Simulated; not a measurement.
# O6Cd2Pd2, PBE: a self-consistent calculation at fixed positions

Program: an electronic-structure code (development build), plane waves with its own PAW datasets. The cell is a known structure type with other elements put in, at an estimated volume. It was generated, and needn't be a real material.

## Input

Lengths are in Å, energies in eV and positions fractional. Keys for the starting density, mixing and convergence are left out.

```yaml
crystal:
  lattice:
    - [2.534236, 4.389425, 0.0]
    - [-2.534236, 4.389425, 0.0]
    - [0.0, -2.92628, 4.947725]
  atoms:
    - { symbol: O, position: [0.5621, 0.9638, 0.7149] }
    - { symbol: O, position: [0.189, 0.5621, 0.7149] }
    - { symbol: O, position: [0.9638, 0.189, 0.7149] }
    - { symbol: O, position: [0.4379, 0.0362, 0.2851] }
    - { symbol: O, position: [0.811, 0.4379, 0.2851] }
    - { symbol: O, position: [0.0362, 0.811, 0.2851] }
    - { symbol: Cd, position: [0.36694, 0.36694, 0.10082] }
    - { symbol: Cd, position: [0.63306, 0.63306, 0.89918] }
    - { symbol: Pd, position: [0.15927, 0.15927, 0.47781] }
    - { symbol: Pd, position: [0.84073, 0.84073, 0.52219] }
kpoints:
  mp_grid: { grid: [4, 4, 4], shift: [0.0, 0.0, 0.0] }
magnetization:
  spin_polarized: false
scf:
  occupations: { method: fermi_dirac }
  lower_state_search: "off"
hamiltonian:
  pseudopotentials: { kind: paw }
  xc: pbe
basis:
  ecutwfc: 420
```

## Result

- Free energy: -33848.6293 eV per cell, -3384.8629 eV per atom (its zero depends on the PAW datasets)
- Energy extrapolated to zero smearing: -33848.6289 eV per cell
- Valence electrons: 112
- k-points at the start of the run: 14
- Spin: not polarised

Electrons near each atom are the smooth valence density's integral over a sphere (radii in Å: O 0.95, Cd 1.40, Pd 1.40). The spheres may overlap, only waves up to 11 Å⁻¹ are summed, and the values aren't ionic charges.

| Atom | Electrons |
|---|---|
| O 1 | 5.77 |
| O 2 | 5.77 |
| O 3 | 5.77 |
| O 4 | 5.77 |
| O 5 | 5.77 |
| O 6 | 5.77 |
| Cd 7 | 18.85 |
| Cd 8 | 18.85 |
| Pd 9 | 18.81 |
| Pd 10 | 18.81 |

Long-wave Fourier components of the smooth valence density, as its integral over the cell times exp(-iG·r), in electrons:

| h k l | d, Å | Re | Im |
|---|---|---|---|
| 0 0 1 | 4.948 | -9.32 | 0.00 |
| 1 1 -1 | 4.209 | -1.97 | 0.00 |
| 0 1 0 | 4.209 | -1.97 | 0.00 |
| 1 0 0 | 4.209 | -1.97 | 0.00 |
| 1 1 0 | 3.778 | -18.2 | 0.00 |
| 0 1 -1 | 3.778 | -18.2 | 0.00 |
| 1 0 -1 | 3.778 | -18.2 | 0.00 |
| 0 1 1 | 2.834 | -37.6 | 0.00 |
| 1 0 1 | 2.834 | -37.6 | 0.00 |
| 1 1 -2 | 2.834 | -37.6 | 0.00 |
| 1 2 -1 | 2.534 | 32.8 | 0.00 |
| 1 -1 0 | 2.534 | 32.8 | 0.00 |
| 2 1 -1 | 2.534 | 32.8 | 0.00 |
| 0 0 2 | 2.474 | 4.59 | 0.00 |

This state isn't known to be the ground state.
